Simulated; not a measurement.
# Ba2Te6Fe2, PBE with spin-orbit coupling: a self-consistent calculation at fixed positions

Program: an electronic-structure code (development build), plane waves with its own PAW datasets. The cell is a known structure type with other elements put in, at an estimated volume. It was generated, and needn't be a real material.

## Input

Lengths are in Å, energies in eV and positions fractional. Keys for the starting density, mixing and convergence are left out.

```yaml
crystal:
  lattice:
    - [3.6914, 6.393693, 0.0]
    - [-3.6914, 6.393693, 0.0]
    - [0.0, 0.0, 6.154032]
  atoms:
    - { symbol: Ba, position: [0.3333, 0.3334, 0.75] }
    - { symbol: Ba, position: [0.6666, 0.6667, 0.25] }
    - { symbol: Te, position: [0.15754, 0.15754, 0.25] }
    - { symbol: Te, position: [0.84246, 0.31508, 0.75] }
    - { symbol: Te, position: [0.68492, 0.15754, 0.25] }
    - { symbol: Te, position: [0.84246, 0.84246, 0.75] }
    - { symbol: Te, position: [0.15754, 0.68492, 0.25] }
    - { symbol: Te, position: [0.31508, 0.84246, 0.75] }
    - { symbol: Fe, position: [0.0, 0.0, 0.0] }
    - { symbol: Fe, position: [0.0, 0.0, 0.5] }
kpoints:
  mp_grid: { grid: [3, 3, 3], shift: [0.0, 0.0, 0.5] }
magnetization:
  noncollinear: true
  spin_orbit: true
scf:
  occupations: { method: fermi_dirac }
hamiltonian:
  pseudopotentials: { kind: paw_fr }
  xc: pbe
basis:
  ecutwfc: 420
```

## Result

- Free energy: -62771.6219 eV per cell, -6277.1622 eV per atom (its zero depends on the PAW datasets)
- Energy extrapolated to zero smearing: -62771.4172 eV per cell
- Valence electrons: 148
- k-points at the start of the run: 8
- Spin: spinor wavefunctions, with every site's spin moment under 0.01 μB

Electrons near each atom are the smooth valence density's integral over a sphere (radii in Å: Ba 1.40, Te 1.40, Fe 1.40). The spheres may overlap, only waves up to 11 Å⁻¹ are summed, and the values aren't ionic charges.

| Atom | Electrons |
|---|---|
| Ba 1 | 7.30 |
| Ba 2 | 7.30 |
| Te 3 | 14.18 |
| Te 4 | 14.18 |
| Te 5 | 14.18 |
| Te 6 | 14.18 |
| Te 7 | 14.18 |
| Te 8 | 14.18 |
| Fe 9 | 16.07 |
| Fe 10 | 16.07 |

Long-wave Fourier components of the smooth valence density, as its integral over the cell times exp(-iG·r), in electrons:

| h k l | d, Å | Re | Im |
|---|---|---|---|
| 1 1 0 | 6.394 | 41.6 | 0.00 |
| 0 1 0 | 6.394 | 41.6 | 0.00 |
| 1 0 0 | 6.394 | 41.6 | 0.00 |
| 1 1 1 | 4.434 | 8.59 | 0.00 |
| 1 1 -1 | 4.434 | -8.59 | 0.00 |
| 0 1 1 | 4.434 | -8.59 | 0.00 |
| 0 1 -1 | 4.434 | 8.59 | 0.00 |
| 1 0 1 | 4.434 | -8.59 | 0.00 |
| 1 0 -1 | 4.434 | 8.59 | 0.00 |
| 1 2 0 | 3.691 | 13.1 | 0.00 |
| 2 1 0 | 3.691 | 13.1 | 0.00 |
| 1 -1 0 | 3.691 | 13.1 | 0.01 |
| 2 2 0 | 3.197 | -9.18 | 0.00 |
| 0 2 0 | 3.197 | -9.18 | 0.00 |

A later search on this cell and these settings reached a state 28 meV per atom lower, so the state above isn't the ground state.
